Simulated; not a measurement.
# Y2Cl2Mo2O8, PBE: a self-consistent calculation at fixed positions

Program: an electronic-structure code (development build), plane waves with its own PAW datasets. The cell matches entry 4304780 of the Crystallography Open Database, at 0.972 times its volume per atom.

## Input

Lengths are in Å, energies in eV and positions fractional. Keys for the starting density, mixing and convergence are left out.

```yaml
crystal:
  lattice:
    - [5.047256, 3.569514, 0.0]
    - [5.047256, -3.569514, 0.0]
    - [1.988451, 0.0, -6.451525]
  atoms:
    - { symbol: "Y", position: [0.22105, 0.22105, 0.88962] }
    - { symbol: "Y", position: [0.77895, 0.77895, 0.11038] }
    - { symbol: Cl, position: [0.00979, 0.00979, 0.23778] }
    - { symbol: Cl, position: [0.99021, 0.99021, 0.76222] }
    - { symbol: Mo, position: [0.36315, 0.36315, 0.2692] }
    - { symbol: Mo, position: [0.63685, 0.63685, 0.7308] }
    - { symbol: O, position: [0.2958, 0.2958, 0.5338] }
    - { symbol: O, position: [0.7042, 0.7042, 0.4662] }
    - { symbol: O, position: [0.4583, 0.4583, 0.797] }
    - { symbol: O, position: [0.5417, 0.5417, 0.203] }
    - { symbol: O, position: [0.50958, 0.88778, 0.8468] }
    - { symbol: O, position: [0.11222, 0.49042, 0.1532] }
    - { symbol: O, position: [0.49042, 0.11222, 0.1532] }
    - { symbol: O, position: [0.88778, 0.50958, 0.8468] }
kpoints:
  mp_grid: { grid: [3, 3, 3], shift: [0.5, 0.5, 0.0] }
magnetization:
  spin_polarized: false
scf:
  occupations: { method: fermi_dirac }
  lower_state_search: "off"
hamiltonian:
  pseudopotentials: { kind: paw }
  xc: pbe
basis:
  ecutwfc: 420
```

## Result

- Free energy: -24323.1593 eV per cell, -1737.3685 eV per atom (its zero depends on the PAW datasets)
- Energy extrapolated to zero smearing: -24323.1593 eV per cell
- Valence electrons: 112
- k-points at the start of the run: 10
- Spin: not polarised

Electrons near each atom are the smooth valence density's integral over a sphere (radii in Å: Y 1.40, Cl 1.28, Mo 1.40, O 0.95). The spheres may overlap, only waves up to 11 Å⁻¹ are summed, and the values aren't ionic charges.

| Atom | Electrons |
|---|---|
| Y 1 | 8.90 |
| Y 2 | 8.90 |
| Cl 3 | 6.28 |
| Cl 4 | 6.28 |
| Mo 5 | 14.74 |
| Mo 6 | 14.74 |
| O 7 | 5.80 |
| O 8 | 5.80 |
| O 9 | 5.80 |
| O 10 | 5.80 |
| O 11 | 5.81 |
| O 12 | 5.81 |
| O 13 | 5.81 |
| O 14 | 5.81 |

Long-wave Fourier components of the smooth valence density, as its integral over the cell times exp(-iG·r), in electrons:

| h k l | d, Å | Re | Im |
|---|---|---|---|
| 0 0 1 | 6.452 | 16.9 | 0.00 |
| 0 1 0 | 5.739 | -16.6 | 0.00 |
| 1 0 0 | 5.739 | -16.6 | 0.00 |
| 1 1 0 | 4.823 | -23.6 | 0.00 |
| 0 1 1 | 4.718 | -5.04 | 0.00 |
| 1 0 1 | 4.718 | -5.04 | 0.00 |
| 1 1 1 | 4.561 | 18.5 | 0.00 |
| 0 1 -1 | 3.957 | 10.3 | 0.00 |
| 1 0 -1 | 3.957 | 10.3 | 0.00 |
| 1 -1 0 | 3.570 | 44.1 | 0.00 |
| 1 1 -1 | 3.411 | -28.0 | 0.00 |
| 0 0 2 | 3.226 | -26.9 | 0.00 |
| 1 1 2 | 3.143 | -5.55 | 0.00 |
| 1 -1 1 | 3.123 | -6.77 | 0.00 |

This state isn't known to be the ground state.
